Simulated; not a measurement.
# La4Sb4Au4, r2SCAN: a self-consistent calculation at fixed positions

Program: an electronic-structure code (development build), plane waves with its own PAW datasets. The cell matches entry 4123309 of the Crystallography Open Database, at 0.978 times its volume per atom.

## Input

Lengths are in Å, energies in eV and positions fractional. Keys for the starting density, mixing and convergence are left out.

```yaml
crystal:
  lattice:
    - [2.302232, 3.987588, 0.0]
    - [-2.302242, 3.987588, 0.0]
    - [0.0, 0.0, 16.708357]
  atoms:
    - { symbol: La, position: [0.0, 0.0, 0.0] }
    - { symbol: La, position: [0.0, 0.0, 0.5] }
    - { symbol: Sb, position: [0.33333, 0.33334, 0.1128] }
    - { symbol: Sb, position: [0.66667, 0.66666, 0.6128] }
    - { symbol: Sb, position: [0.33333, 0.33334, 0.3872] }
    - { symbol: Sb, position: [0.66667, 0.66666, 0.8872] }
    - { symbol: Au, position: [0.33333, 0.33334, 0.65742] }
    - { symbol: Au, position: [0.66667, 0.66666, 0.15742] }
    - { symbol: Au, position: [0.33333, 0.33334, 0.84258] }
    - { symbol: Au, position: [0.66667, 0.66666, 0.34258] }
    - { symbol: La, position: [0.0, 0.0, 0.25] }
    - { symbol: La, position: [0.0, 0.0, 0.75] }
kpoints:
  mp_grid: { grid: [5, 5, 1], shift: [0.0, 0.0, 0.5] }
magnetization:
  spin_polarized: false
scf:
  occupations: { method: fermi_dirac }
  lower_state_search: "off"
hamiltonian:
  pseudopotentials: { kind: paw }
  xc: r2scan
basis:
  ecutwfc: 500
```

## Result

- Free energy: -103722.3663 eV per cell, -8643.5305 eV per atom (its zero depends on the PAW datasets)
- Energy extrapolated to zero smearing: -103722.3519 eV per cell
- Valence electrons: 180
- k-points at the start of the run: 5
- Spin: not polarised

Electrons near each atom are the smooth valence density's integral over a sphere (radii in Å: La 1.40, Sb 1.40, Au 1.40). The spheres may overlap, only waves up to 11 Å⁻¹ are summed, and the values aren't ionic charges.

| Atom | Electrons |
|---|---|
| La 1 | 8.17 |
| La 2 | 8.17 |
| Sb 3 | 13.29 |
| Sb 4 | 13.29 |
| Sb 5 | 13.29 |
| Sb 6 | 13.29 |
| Au 7 | 18.01 |
| Au 8 | 18.01 |
| Au 9 | 18.01 |
| Au 10 | 18.01 |
| La 11 | 8.24 |
| La 12 | 8.24 |

Long-wave Fourier components of the smooth valence density, as its integral over the cell times exp(-iG·r), in electrons:

| h k l | d, Å | Re | Im |
|---|---|---|---|
| 0 0 2 | 8.354 | -19.8 | 0.00 |
| 0 0 4 | 4.177 | -57.7 | 0.00 |
| 1 1 0 | 3.988 | -27.1 | 0.00 |
| 0 1 0 | 3.988 | -27.1 | 0.00 |
| 1 0 0 | 3.988 | -27.1 | 0.00 |
| 1 1 1 | 3.879 | -16.8 | 0.00 |
| 1 1 -1 | 3.879 | 16.8 | 0.00 |
| 0 1 1 | 3.879 | 16.8 | 0.00 |
| 0 1 -1 | 3.879 | -16.8 | 0.00 |
| 1 0 1 | 3.879 | 16.8 | 0.00 |
| 1 0 -1 | 3.879 | -16.8 | 0.00 |
| 1 1 2 | 3.599 | 7.44 | 0.00 |
| 1 1 -2 | 3.599 | 7.44 | 0.00 |
| 0 1 2 | 3.599 | 7.44 | 0.00 |

This state isn't known to be the ground state.
